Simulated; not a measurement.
# Ta4, r2SCAN: a self-consistent calculation at fixed positions

Program: an electronic-structure code (development build), plane waves with its own PAW datasets. The cell is a known structure type with other elements put in, then strained and with its atoms displaced. It was generated, and needn't be a real material.

## Input

Lengths are in Å, energies in eV and positions fractional. Keys for the starting density, mixing and convergence are left out.

```yaml
crystal:
  lattice:
    - [1.496669, 2.56636, 0.006097]
    - [-1.486652, 2.560576, -0.00211]
    - [0.026576, 0.007454, 9.550625]
  atoms:
    - { symbol: Ta, position: [0.979942, 0.97101, 0.018417] }
    - { symbol: Ta, position: [0.955942, 0.993711, 0.50961] }
    - { symbol: Ta, position: [0.294779, 0.363659, 0.760157] }
    - { symbol: Ta, position: [0.619325, 0.649765, 0.238369] }
kpoints:
  mp_grid: { grid: [7, 7, 2], shift: [0.5, 0.0, 0.5] }
magnetization:
  spin_polarized: false
scf:
  occupations: { method: cold, width: 0.011 }
  lower_state_search: "off"
hamiltonian:
  pseudopotentials: { kind: paw }
  xc: r2scan
basis:
  ecutwfc: 500
```

## Result

- Free energy: -39775.7002 eV per cell, -9943.9250 eV per atom (its zero depends on the PAW datasets)
- Energy extrapolated to zero smearing: -39775.7002 eV per cell
- Valence electrons: 52
- k-points at the start of the run: 49
- Spin: not polarised

Electrons near each atom are the smooth valence density's integral over a sphere (radii in Å: Ta 1.40). The spheres may overlap, only waves up to 11 Å⁻¹ are summed, and the values aren't ionic charges.

| Atom | Electrons |
|---|---|
| Ta 1 | 11.47 |
| Ta 2 | 11.22 |
| Ta 3 | 11.28 |
| Ta 4 | 11.42 |

Long-wave Fourier components of the smooth valence density, as its integral over the cell times exp(-iG·r), in electrons:

| h k l | d, Å | Re | Im |
|---|---|---|---|
| 0 0 1 | 9.550 | 1.59 | -0.66 |
| 0 0 2 | 4.775 | -0.15 | -3.60 |
| 0 0 3 | 3.183 | -3.17 | -1.17 |
| 1 0 0 | 2.583 | 5.10 | 0.68 |
| 0 1 0 | 2.574 | 3.97 | 1.48 |
| 1 1 0 | 2.563 | 6.64 | 2.43 |
| 1 0 1 | 2.497 | 8.17 | 1.23 |
| 1 0 -1 | 2.490 | -8.54 | -2.81 |
| 0 1 -1 | 2.488 | -8.54 | 1.39 |
| 0 1 1 | 2.483 | 7.50 | 0.18 |
| 1 1 1 | 2.477 | -9.34 | -2.55 |
| 1 1 -1 | 2.475 | 8.95 | 2.26 |
| 0 0 4 | 2.388 | 17.9 | -3.09 |
| 1 0 2 | 2.277 | 14.0 | 1.73 |

This state isn't known to be the ground state.
